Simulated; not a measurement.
# B2Ru3La, PBE: a self-consistent calculation at fixed positions

Program: an electronic-structure code (development build), plane waves with its own PAW datasets. The cell is disordered. It was generated, and needn't be a real material.

## Input

Lengths are in Å, energies in eV and positions fractional. Keys for the starting density, mixing and convergence are left out.

```yaml
crystal:
  lattice:
    - [5.297524, 0.047954, -0.056484]
    - [0.292805, 4.071015, -0.339347]
    - [0.623076, 0.865808, 3.770061]
  atoms:
    - { symbol: B, position: [0.601926, 0.680282, 0.419268] }
    - { symbol: B, position: [0.297861, 0.356744, 0.991819] }
    - { symbol: Ru, position: [0.500654, 0.79363, 0.923077] }
    - { symbol: Ru, position: [0.393276, 0.253915, 0.486308] }
    - { symbol: Ru, position: [0.896071, 0.337532, 0.276498] }
    - { symbol: La, position: [0.029503, 0.776626, 0.690451] }
kpoints:
  mp_grid: { grid: [4, 5, 5], shift: [0.0, 0.5, 0.5] }
magnetization:
  spin_polarized: false
scf:
  occupations: { method: fermi_dirac }
  lower_state_search: "off"
hamiltonian:
  pseudopotentials: { kind: paw }
  xc: pbe
basis:
  ecutwfc: 420
```

## Result

- Free energy: -24196.3183 eV per cell, -4032.7197 eV per atom (its zero depends on the PAW datasets)
- Energy extrapolated to zero smearing: -24196.2539 eV per cell
- Valence electrons: 65
- k-points at the start of the run: 51
- Spin: not polarised

Electrons near each atom are the smooth valence density's integral over a sphere (radii in Å: B 1.15, Ru 1.40, La 1.40). The spheres may overlap, only waves up to 11 Å⁻¹ are summed, and the values aren't ionic charges.

| Atom | Electrons |
|---|---|
| B 1 | 3.24 |
| B 2 | 3.22 |
| Ru 3 | 15.67 |
| Ru 4 | 15.75 |
| Ru 5 | 15.45 |
| La 6 | 8.73 |

Long-wave Fourier components of the smooth valence density, as the integral over the cell of the density times exp(-iG·r), in electrons:

| h k l | d, Å | Re | Im |
|---|---|---|---|
| 1 0 0 | 5.228 | -8.20 | -2.37 |
| 0 1 0 | 4.041 | -4.48 | -4.35 |
| 0 0 1 | 3.834 | -5.11 | -2.44 |
| 1 0 1 | 3.323 | 3.54 | -4.05 |
| 1 1 0 | 3.294 | -7.76 | -7.98 |
| 1 -1 0 | 3.108 | -3.09 | 2.50 |
| 0 1 1 | 3.001 | -13.6 | 22.8 |
| 1 0 -1 | 2.904 | -9.32 | 10.3 |
| 1 1 1 | 2.796 | -5.80 | -12.9 |
| 2 0 0 | 2.614 | 14.7 | 14.7 |
| 0 1 -1 | 2.604 | 16.3 | 7.79 |
| 1 -1 -1 | 2.445 | -6.85 | 7.59 |
| 1 -1 1 | 2.386 | -4.04 | 17.8 |
| 2 0 1 | 2.317 | 10.7 | -3.67 |

This state isn't known to be the ground state.
